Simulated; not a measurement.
# Br3Au, r2SCAN: a self-consistent calculation at fixed positions

Program: an electronic-structure code (development build), plane waves with its own PAW datasets. The cell is a known structure type with other elements put in, then strained and with its atoms displaced. It was generated, and needn't be a real material.

## Input

Lengths are in Å, energies in eV and positions fractional. Keys for the starting density, mixing and convergence are left out.

```yaml
crystal:
  lattice:
    - [5.122536, 0.004721, -0.018984]
    - [0.004721, 5.130487, 0.042396]
    - [-0.018984, 0.042396, 5.148864]
  atoms:
    - { symbol: Br, position: [0.021807, 0.504449, 0.510117] }
    - { symbol: Br, position: [0.503071, 0.009572, 0.50126] }
    - { symbol: Br, position: [0.484213, 0.510364, 0.027828] }
    - { symbol: Au, position: [0.011631, 0.010084, 0.022256] }
kpoints:
  mp_grid: { grid: [4, 4, 4], shift: [0.5, 0.0, 0.0] }
magnetization:
  spin_polarized: false
scf:
  occupations: { method: cold, width: 0.0503 }
  lower_state_search: "off"
hamiltonian:
  pseudopotentials: { kind: paw }
  xc: r2scan
basis:
  ecutwfc: 500
```

## Result

- Free energy: -21538.4363 eV per cell, -5384.6091 eV per atom (its zero depends on the PAW datasets)
- Energy extrapolated to zero smearing: -21538.4339 eV per cell
- Valence electrons: 40
- k-points at the start of the run: 32
- Spin: not polarised

Electrons near each atom are the smooth valence density's integral over a sphere (radii in Å: Br 1.40, Au 1.40). The spheres may overlap, only waves up to 11 Å⁻¹ are summed, and the values aren't ionic charges.

| Atom | Electrons |
|---|---|
| Br 1 | 5.79 |
| Br 2 | 5.78 |
| Br 3 | 5.78 |
| Au 4 | 17.38 |

Long-wave Fourier components of the smooth valence density, as its integral over the cell times exp(-iG·r), in electrons:

| h k l | d, Å | Re | Im |
|---|---|---|---|
| 0 0 1 | 5.148 | 10.4 | -2.73 |
| 0 1 0 | 5.130 | 10.6 | -0.83 |
| 1 0 0 | 5.122 | 10.6 | -2.26 |
| 0 1 1 | 3.664 | 9.57 | -1.93 |
| 1 0 -1 | 3.645 | 9.82 | 0.11 |
| 1 1 0 | 3.628 | 9.63 | -0.80 |
| 1 -1 0 | 3.621 | 9.66 | 0.73 |
| 1 0 1 | 3.618 | 9.46 | -1.94 |
| 0 1 -1 | 3.604 | 9.65 | 0.95 |
| 1 -1 -1 | 2.986 | 19.7 | 2.44 |
| 1 1 1 | 2.975 | 19.3 | -4.42 |
| 1 1 -1 | 2.957 | 19.7 | 0.13 |
| 1 -1 1 | 2.939 | 19.4 | -2.12 |
| 0 0 2 | 2.574 | 15.6 | -3.78 |

This state isn't known to be the ground state.
